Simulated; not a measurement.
# TiMn3N, a composed functional: a self-consistent calculation at fixed positions

Program: an electronic-structure code (development build), plane waves with its own PAW datasets. The cell is a known structure type with other elements put in, at an estimated volume. It was generated, and needn't be a real material.

## Input

Lengths are in Å, energies in eV and positions fractional. Keys for the starting density, mixing and convergence are left out.

```yaml
crystal:
  lattice:
    - [3.947151, 0.0, 0.0]
    - [0.0, 3.947151, 0.0]
    - [0.0, 0.0, 3.947151]
  atoms:
    - { symbol: Ti, position: [0.0, 0.0, 0.0], spin: 1.0 }
    - { symbol: Mn, position: [0.0, 0.5, 0.5], spin: 4.5 }
    - { symbol: Mn, position: [0.5, 0.0, 0.5], spin: 4.5 }
    - { symbol: Mn, position: [0.5, 0.5, 0.0], spin: 4.5 }
    - { symbol: "N", position: [0.5, 0.5, 0.5], spin: 0.0 }
kpoints:
  mp_grid: { grid: [5, 5, 5], shift: [0, 0, 0] }
magnetization:
  spin_polarized: true
scf:
  occupations: { method: cold, width: 0.1525 }
hamiltonian:
  pseudopotentials: { kind: paw }
  xc:
    exchange: pbe
    correlation: pbe
    exx: { coeff: 0.474, omega: 0.167 }
basis:
  ecutwfc: 420
```

## Result

- Free energy: -14577.5383 eV per cell, -2915.5077 eV per atom (its zero depends on the PAW datasets)
- Energy extrapolated to zero smearing: -14577.5370 eV per cell
- Valence electrons: 62
- k-points at the start of the run: 10
- Spin: collinear
- Total spin moment of the cell: about 8.9 μB

Electrons near each atom are the smooth valence density's integral over a sphere (radii in Å: Ti 1.40, Mn 1.40, N 1.02). The spheres may overlap, only waves up to 11 Å⁻¹ are summed, and the values aren't ionic charges. The spin moments are the program's own, from other spheres that don't overlap.

| Atom | Electrons | Spin moment, μB |
|---|---|---|
| Ti 1 | 11.06 | -1.92 |
| Mn 2 | 14.84 | 3.55 |
| Mn 3 | 14.84 | 3.55 |
| Mn 4 | 14.84 | 3.55 |
| N 5 | 5.25 | -0.25 |

Long-wave Fourier components of the smooth valence density, as its integral over the cell times exp(-iG·r), in electrons:

| h k l | d, Å | Re | Im |
|---|---|---|---|
| 0 0 1 | 3.947 | -7.04 | 0.00 |
| 0 1 0 | 3.947 | -7.04 | 0.00 |
| 1 0 0 | 3.947 | -7.04 | 0.00 |
| 0 1 1 | 2.791 | 0.17 | 0.00 |
| 0 1 -1 | 2.791 | 0.17 | 0.00 |
| 1 0 1 | 2.791 | 0.17 | 0.00 |
| 1 0 -1 | 2.791 | 0.17 | 0.00 |
| 1 1 0 | 2.791 | 0.17 | 0.00 |
| 1 -1 0 | 2.791 | 0.17 | 0.00 |
| 1 1 1 | 2.279 | 28.4 | 0.00 |
| 1 1 -1 | 2.279 | 28.4 | 0.00 |
| 1 -1 1 | 2.279 | 28.4 | 0.00 |
| 1 -1 -1 | 2.279 | 28.4 | 0.00 |
| 0 0 2 | 1.974 | 29.1 | 0.00 |

This state isn't known to be the ground state.
